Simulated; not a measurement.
# Bi2O2S, a composed functional: a self-consistent calculation at fixed positions

Program: an electronic-structure code (development build), plane waves with its own PAW datasets. The cell is a known structure type with other elements put in, at an estimated volume. It was generated, and needn't be a real material.

## Input

Lengths are in Å, energies in eV and positions fractional. Keys for the starting density, mixing and convergence are left out.

```yaml
crystal:
  lattice:
    - [0.800726, -3.739829, 0.0]
    - [0.800726, -1.784192, -3.286793]
    - [8.333168, 3.739829, 0.0]
  atoms:
    - { symbol: Bi, position: [0.784, 0.608, 0.176] }
    - { symbol: Bi, position: [0.216, 0.392, 0.824] }
    - { symbol: O, position: [0.576, 0.212, 0.364] }
    - { symbol: O, position: [0.424, 0.788, 0.636] }
    - { symbol: S, position: [0.0, 0.0, 0.0] }
kpoints:
  mp_grid: { grid: [6, 6, 2], shift: [0.5, 0.0, 0.0] }
magnetization:
  spin_polarized: false
scf:
  occupations: { method: fermi_dirac }
  lower_state_search: "off"
hamiltonian:
  pseudopotentials: { kind: paw }
  xc: { exchange: { rpbe: 0.67, pbe: 0.33 }, correlation: vwn5 }
basis:
  ecutwfc: 420
```

## Result

- Free energy: -27080.8728 eV per cell, -5416.1746 eV per atom (its zero depends on the PAW datasets)
- Energy extrapolated to zero smearing: -27080.8692 eV per cell
- Valence electrons: 48
- k-points at the start of the run: 24
- Spin: not polarised

Electrons near each atom are the smooth valence density's integral over a sphere (radii in Å: Bi 1.40, O 0.95, S 1.32). The spheres may overlap, only waves up to 11 Å⁻¹ are summed, and the values aren't ionic charges.

| Atom | Electrons |
|---|---|
| Bi 1 | 12.64 |
| Bi 2 | 12.64 |
| O 3 | 5.30 |
| O 4 | 5.30 |
| S 5 | 5.61 |

Long-wave Fourier components of the smooth valence density, as the integral over the cell of the density times exp(-iG·r), in electrons:

| h k l | d, Å | Re | Im |
|---|---|---|---|
| 0 0 1 | 8.863 | 9.76 | 0.00 |
| 0 0 2 | 4.431 | -9.93 | 0.00 |
| 0 1 0 | 3.287 | -8.03 | 0.00 |
| 1 0 -1 | 3.287 | -8.03 | 0.00 |
| 1 1 0 | 3.287 | -8.03 | 0.00 |
| 0 1 1 | 3.214 | -1.72 | 0.00 |
| 1 0 0 | 3.214 | -1.72 | 0.00 |
| 1 1 -1 | 3.214 | -1.72 | 0.00 |
| 0 1 -1 | 2.965 | -6.39 | 0.00 |
| 1 0 -2 | 2.965 | -6.39 | 0.00 |
| 1 1 1 | 2.965 | -6.39 | 0.00 |
| 0 0 3 | 2.954 | -5.28 | 0.00 |
| 0 1 2 | 2.811 | 24.4 | 0.00 |
| 1 0 1 | 2.811 | 24.4 | 0.00 |

This state isn't known to be the ground state.
